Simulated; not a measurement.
# Se2Sc2, a composed functional: a self-consistent calculation at fixed positions

Program: an electronic-structure code (development build), plane waves with its own PAW datasets. The cell is disordered. It was generated, and needn't be a real material.

## Input

Lengths are in Å, energies in eV and positions fractional. Keys for the starting density, mixing and convergence are left out.

```yaml
crystal:
  lattice:
    - [5.295769, 0.442382, -0.228804]
    - [0.271969, 3.886932, -0.057285]
    - [0.145679, -0.425964, 4.493766]
  atoms:
    - { symbol: Se, position: [0.823618, 0.347449, 0.297612] }
    - { symbol: Se, position: [0.477515, 0.39444, 0.81705] }
    - { symbol: Sc, position: [0.876328, 0.809397, 0.817135] }
    - { symbol: Sc, position: [0.289482, 0.848541, 0.329577] }
kpoints:
  mp_grid: { grid: [4, 5, 4], shift: [0.0, 0.5, 0.0] }
magnetization:
  spin_polarized: false
scf:
  occupations: { method: fermi_dirac }
  lower_state_search: "off"
hamiltonian:
  pseudopotentials: { kind: paw }
  xc: { exchange: r2scan, correlation: pbe }
basis:
  ecutwfc: 500
```

## Result

- Free energy: -15240.3414 eV per cell, -3810.0853 eV per atom (its zero depends on the PAW datasets)
- Energy extrapolated to zero smearing: -15240.2675 eV per cell
- Valence electrons: 54
- k-points at the start of the run: 42
- Spin: not polarised

Electrons near each atom are the smooth valence density's integral over a sphere (radii in Å: Se 1.40, Sc 1.40). The spheres may overlap, only waves up to 11 Å⁻¹ are summed, and the values aren't ionic charges.

| Atom | Electrons |
|---|---|
| Se 1 | 15.11 |
| Se 2 | 15.12 |
| Sc 3 | 9.38 |
| Sc 4 | 9.31 |

Long-wave Fourier components of the smooth valence density, as the integral over the cell of the density times exp(-iG·r), in electrons:

| h k l | d, Å | Re | Im |
|---|---|---|---|
| 1 0 0 | 5.256 | -3.43 | 8.14 |
| 0 0 1 | 4.491 | 0.95 | -0.25 |
| 0 1 0 | 3.830 | -10.0 | -4.81 |
| 1 0 -1 | 3.418 | -4.85 | 11.2 |
| 1 0 1 | 3.410 | -2.21 | -8.39 |
| 1 1 0 | 3.347 | 15.4 | -0.74 |
| 0 1 -1 | 3.078 | 0.82 | 2.85 |
| 1 -1 0 | 2.893 | -1.35 | -11.6 |
| 1 1 -1 | 2.812 | 23.3 | 13.9 |
| 0 1 1 | 2.774 | -5.41 | -2.95 |
| 2 0 0 | 2.628 | -1.21 | 18.9 |
| 1 1 1 | 2.571 | -24.0 | 6.08 |
| 1 -1 1 | 2.523 | 13.9 | 24.1 |
| 1 -1 -1 | 2.350 | 6.82 | -25.3 |

This state isn't known to be the ground state.
